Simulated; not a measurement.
# Mg2Sb2Eu, PBE: a self-consistent calculation at fixed positions

Program: an electronic-structure code (development build), plane waves with its own PAW datasets. The cell is strained, with displaced atoms. It was generated, and needn't be a real material.

## Input

Lengths are in Å, energies in eV and positions fractional. Keys for the starting density, mixing and convergence are left out.

```yaml
crystal:
  lattice:
    - [4.58905, 0.070537, -0.005538]
    - [-2.233438, 3.999892, -0.093169]
    - [-0.00911, -0.18225, 8.015355]
  atoms:
    - { symbol: Mg, position: [0.386559, 0.675695, 0.678818] }
    - { symbol: Mg, position: [0.656318, 0.338078, 0.403564] }
    - { symbol: Sb, position: [0.710587, 0.331139, 0.705884] }
    - { symbol: Sb, position: [0.297566, 0.68481, 0.285214] }
    - { symbol: Eu, position: [0.953953, 0.961843, 0.978962] }
kpoints:
  mp_grid: { grid: [5, 5, 3], shift: [0.0, 0.5, 0.0] }
magnetization:
  spin_polarized: false
scf:
  occupations: { method: fermi_dirac }
  lower_state_search: "off"
hamiltonian:
  pseudopotentials: { kind: paw }
  xc: pbe
basis:
  ecutwfc: 420
```

## Result

- Free energy: -25578.3294 eV per cell, -5115.6659 eV per atom (its zero depends on the PAW datasets)
- Energy extrapolated to zero smearing: -25577.8600 eV per cell
- Valence electrons: 67
- k-points at the start of the run: 38
- Spin: not polarised

Electrons near each atom are the smooth valence density's integral over a sphere (radii in Å: Mg 1.40, Sb 1.40, Eu 1.40). The spheres may overlap, only waves up to 11 Å⁻¹ are summed, and the values aren't ionic charges.

| Atom | Electrons |
|---|---|
| Mg 1 | 9.06 |
| Mg 2 | 9.11 |
| Sb 3 | 13.43 |
| Sb 4 | 13.20 |
| Eu 5 | 14.67 |

Long-wave Fourier components of the smooth valence density, as its integral over the cell times exp(-iG·r), in electrons:

| h k l | d, Å | Re | Im |
|---|---|---|---|
| 0 0 1 | 8.009 | -3.32 | 4.85 |
| 1 0 0 | 4.040 | -4.94 | 4.99 |
| 0 1 0 | 4.030 | -5.94 | 3.67 |
| 0 0 2 | 4.004 | -10.0 | 3.35 |
| 1 -1 0 | 3.936 | -9.58 | 0.66 |
| 0 1 -1 | 3.669 | 10.1 | 5.71 |
| 1 0 -1 | 3.643 | 29.6 | 0.36 |
| 1 0 1 | 3.572 | 6.36 | -1.37 |
| 1 -1 1 | 3.563 | 20.5 | 5.54 |
| 0 1 1 | 3.535 | 24.9 | 5.15 |
| 1 -1 -1 | 3.503 | 15.4 | 1.52 |
| 0 1 -2 | 2.909 | 13.8 | -6.77 |
| 1 0 -2 | 2.880 | 16.4 | 4.81 |
| 1 -1 2 | 2.838 | 25.4 | -4.42 |

This state isn't known to be the ground state.
